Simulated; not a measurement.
# CsSm2Mn2Se6, r2SCAN: a self-consistent calculation at fixed positions

Program: an electronic-structure code (development build), plane waves with its own PAW datasets. The cell is a crystal's, with a point defect. It was generated, and needn't be a real material.

## Input

Lengths are in Å, energies in eV and positions fractional. Keys for the starting density, mixing and convergence are left out.

```yaml
crystal:
  lattice:
    - [4.307613, -0.008634, 0.050519]
    - [2.169724, -8.060487, -0.006677]
    - [-0.133038, -0.045617, -11.448311]
  atoms:
    - { symbol: Cs, position: [0.259421, 0.449616, 0.258165] }
    - { symbol: Sm, position: [0.007268, 0.98927, 0.988727] }
    - { symbol: Sm, position: [0.985044, 0.008158, 0.499372] }
    - { symbol: Mn, position: [0.415732, 0.077763, 0.75005] }
    - { symbol: Mn, position: [0.490264, 0.948769, 0.250021] }
    - { symbol: Se, position: [0.431221, 0.260734, 0.934188] }
    - { symbol: Se, position: [0.621406, 0.771264, 0.459721] }
    - { symbol: Se, position: [0.63631, 0.754846, 0.055994] }
    - { symbol: Se, position: [0.333771, 0.277619, 0.568417] }
    - { symbol: Se, position: [0.043439, 0.87072, 0.738674] }
    - { symbol: Se, position: [0.949622, 0.135691, 0.23768] }
kpoints:
  mp_grid: { grid: [4, 3, 2], shift: [0.0, 0.0, 0.5] }
magnetization:
  spin_polarized: false
scf:
  occupations: { method: cold, width: 0.0257 }
  lower_state_search: standard
hamiltonian:
  pseudopotentials: { kind: paw }
  xc: r2scan
basis:
  ecutwfc: 500
```

## Result

- Free energy: -62876.1674 eV per cell, -5716.0152 eV per atom (its zero depends on the PAW datasets)
- Energy extrapolated to zero smearing: -62876.1690 eV per cell
- Valence electrons: 167
- k-points at the start of the run: 12
- Spin: not polarised

Electrons near each atom are the smooth valence density's integral over a sphere (radii in Å: Cs 1.40, Sm 1.40, Mn 1.40, Se 1.40). The spheres may overlap, only waves up to 11 Å⁻¹ are summed, and the values aren't ionic charges.

| Atom | Electrons |
|---|---|
| Cs 1 | 6.68 |
| Sm 2 | 13.56 |
| Sm 3 | 13.58 |
| Mn 4 | 13.96 |
| Mn 5 | 13.97 |
| Se 6 | 14.90 |
| Se 7 | 14.96 |
| Se 8 | 14.96 |
| Se 9 | 14.88 |
| Se 10 | 14.94 |
| Se 11 | 15.06 |

Long-wave Fourier components of the smooth valence density, as its integral over the cell times exp(-iG·r), in electrons:

| h k l | d, Å | Re | Im |
|---|---|---|---|
| 0 0 1 | 11.446 | -0.71 | -3.57 |
| 0 1 0 | 8.056 | 66.2 | -4.52 |
| 0 1 1 | 6.613 | 7.79 | 4.25 |
| 0 1 -1 | 6.563 | -7.32 | -5.19 |
| 0 0 2 | 5.723 | 7.15 | -4.28 |
| 0 1 2 | 4.683 | -10.5 | 8.63 |
| 0 1 -2 | 4.648 | -14.5 | 8.09 |
| 1 1 0 | 4.165 | -14.9 | 4.56 |
| 1 0 0 | 4.156 | -12.1 | -8.44 |
| 0 2 0 | 4.028 | -10.4 | 10.6 |
| 1 1 -1 | 3.940 | 30.4 | 1.06 |
| 1 0 -1 | 3.938 | -23.7 | 4.26 |
| 1 1 1 | 3.888 | -20.1 | 3.24 |
| 1 0 1 | 3.876 | 16.5 | 5.53 |

This state isn't known to be the ground state.
